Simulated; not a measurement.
# Pr2Lu2Se6, a composed functional: a self-consistent calculation at fixed positions

Program: an electronic-structure code (development build), plane waves with its own PAW datasets. The cell is strained, with displaced atoms. It was generated, and needn't be a real material.

## Input

Lengths are in Å, energies in eV and positions fractional. Keys for the starting density, mixing and convergence are left out.

```yaml
crystal:
  lattice:
    - [3.983787, 0.025114, -0.0373]
    - [1.951149, -6.422572, -0.274542]
    - [0.091871, -0.388484, -9.602543]
  atoms:
    - { symbol: Pr, position: [0.727188, 0.498638, 0.751157] }
    - { symbol: Pr, position: [0.252881, 0.496959, 0.244684] }
    - { symbol: Lu, position: [0.987799, 0.005765, 0.002641] }
    - { symbol: Lu, position: [0.010984, 0.997506, 0.500774] }
    - { symbol: Se, position: [0.355985, 0.289116, 0.946951] }
    - { symbol: Se, position: [0.649489, 0.704348, 0.444038] }
    - { symbol: Se, position: [0.638017, 0.712133, 0.063277] }
    - { symbol: Se, position: [0.352772, 0.289425, 0.558759] }
    - { symbol: Se, position: [0.104596, 0.832102, 0.749882] }
    - { symbol: Se, position: [0.923347, 0.163134, 0.255337] }
kpoints:
  mp_grid: { grid: [5, 3, 2], shift: [0.0, 0.5, 0.5] }
magnetization:
  spin_polarized: false
scf:
  occupations: { method: fermi_dirac }
  lower_state_search: "off"
hamiltonian:
  pseudopotentials: { kind: paw }
  xc: { exchange: slater, correlation: lda }
basis:
  ecutwfc: 420
```

## Result

- Free energy: -74806.8077 eV per cell, -7480.6808 eV per atom (its zero depends on the PAW datasets)
- Energy extrapolated to zero smearing: -74806.3027 eV per cell
- Valence electrons: 172
- k-points at the start of the run: 15
- Spin: not polarised

Electrons near each atom are the smooth valence density's integral over a sphere (radii in Å: Pr 1.40, Lu 1.40, Se 1.40). The spheres may overlap, only waves up to 11 Å⁻¹ are summed, and the values aren't ionic charges.

| Atom | Electrons |
|---|---|
| Pr 1 | 10.39 |
| Pr 2 | 10.39 |
| Lu 3 | 22.98 |
| Lu 4 | 23.04 |
| Se 5 | 15.17 |
| Se 6 | 15.07 |
| Se 7 | 15.16 |
| Se 8 | 15.07 |
| Se 9 | 15.23 |
| Se 10 | 15.25 |

Long-wave Fourier components of the smooth valence density, as its integral over the cell times exp(-iG·r), in electrons:

| h k l | d, Å | Re | Im |
|---|---|---|---|
| 0 0 1 | 9.578 | -0.16 | -0.93 |
| 0 1 0 | 6.419 | 24.3 | -0.64 |
| 0 1 1 | 5.542 | -5.13 | -1.31 |
| 0 1 -1 | 5.145 | 5.02 | -0.64 |
| 0 0 2 | 4.789 | 37.6 | -2.15 |
| 0 1 2 | 3.995 | 33.3 | -1.27 |
| 1 0 0 | 3.819 | 27.6 | -1.97 |
| 1 1 0 | 3.789 | 31.4 | -2.20 |
| 0 1 -2 | 3.699 | 29.8 | -1.22 |
| 1 1 1 | 3.576 | -10.8 | 4.19 |
| 1 0 -1 | 3.554 | -14.1 | 3.55 |
| 1 0 1 | 3.541 | 11.7 | -0.08 |
| 1 1 -1 | 3.474 | 11.0 | 0.65 |
| 0 2 0 | 3.209 | -3.07 | -1.35 |

This state isn't known to be the ground state.
